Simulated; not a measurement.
# TaP2, PBE: a self-consistent calculation at fixed positions

Program: an electronic-structure code (development build), plane waves with its own PAW datasets. The cell is a known structure type with other elements put in, then strained and with its atoms displaced. It was generated, and needn't be a real material.

## Input

Lengths are in Å, energies in eV and positions fractional. Keys for the starting density, mixing and convergence are left out.

```yaml
crystal:
  lattice:
    - [3.759136, -0.027919, -0.016803]
    - [-1.903747, 3.274451, -0.003155]
    - [-0.017573, -0.013956, 3.885966]
  atoms:
    - { symbol: Ta, position: [0.977874, 0.94811, 0.032902] }
    - { symbol: P, position: [0.291299, 0.643935, 0.469341] }
    - { symbol: P, position: [0.706644, 0.346186, 0.528947] }
kpoints:
  mp_grid: { grid: [6, 6, 5], shift: [0.0, 0.5, 0.0] }
magnetization:
  spin_polarized: false
scf:
  occupations: { method: fermi_dirac }
  lower_state_search: "off"
hamiltonian:
  pseudopotentials: { kind: paw }
  xc: pbe
basis:
  ecutwfc: 420
```

## Result

- Free energy: -11440.7783 eV per cell, -3813.5928 eV per atom (its zero depends on the PAW datasets)
- Energy extrapolated to zero smearing: -11440.7344 eV per cell
- Valence electrons: 23
- k-points at the start of the run: 90
- Spin: not polarised

Electrons near each atom are the smooth valence density's integral over a sphere (radii in Å: Ta 1.40, P 1.39). The spheres may overlap, only waves up to 11 Å⁻¹ are summed, and the values aren't ionic charges.

| Atom | Electrons |
|---|---|
| Ta 1 | 10.98 |
| P 2 | 5.37 |
| P 3 | 5.34 |

Long-wave Fourier components of the smooth valence density, as its integral over the cell times exp(-iG·r), in electrons:

| h k l | d, Å | Re | Im |
|---|---|---|---|
| 0 0 1 | 3.886 | 2.86 | -1.79 |
| 1 -1 0 | 3.278 | 4.38 | -1.30 |
| 0 1 0 | 3.260 | 4.23 | 2.27 |
| 1 0 0 | 3.236 | 5.96 | 0.98 |
| 1 -1 -1 | 2.511 | 6.14 | 0.08 |
| 0 1 -1 | 2.506 | 5.34 | 2.67 |
| 1 0 -1 | 2.501 | 5.64 | 1.76 |
| 1 -1 1 | 2.500 | 6.31 | -2.00 |
| 0 1 1 | 2.489 | 6.59 | 0.64 |
| 1 0 1 | 2.473 | 5.02 | -0.36 |
| 0 0 2 | 1.943 | 3.39 | -1.28 |
| 1 -2 0 | 1.894 | 3.07 | -1.52 |
| 2 -1 0 | 1.879 | 3.25 | -0.15 |
| 1 1 0 | 1.869 | 2.88 | 1.34 |

This state isn't known to be the ground state.
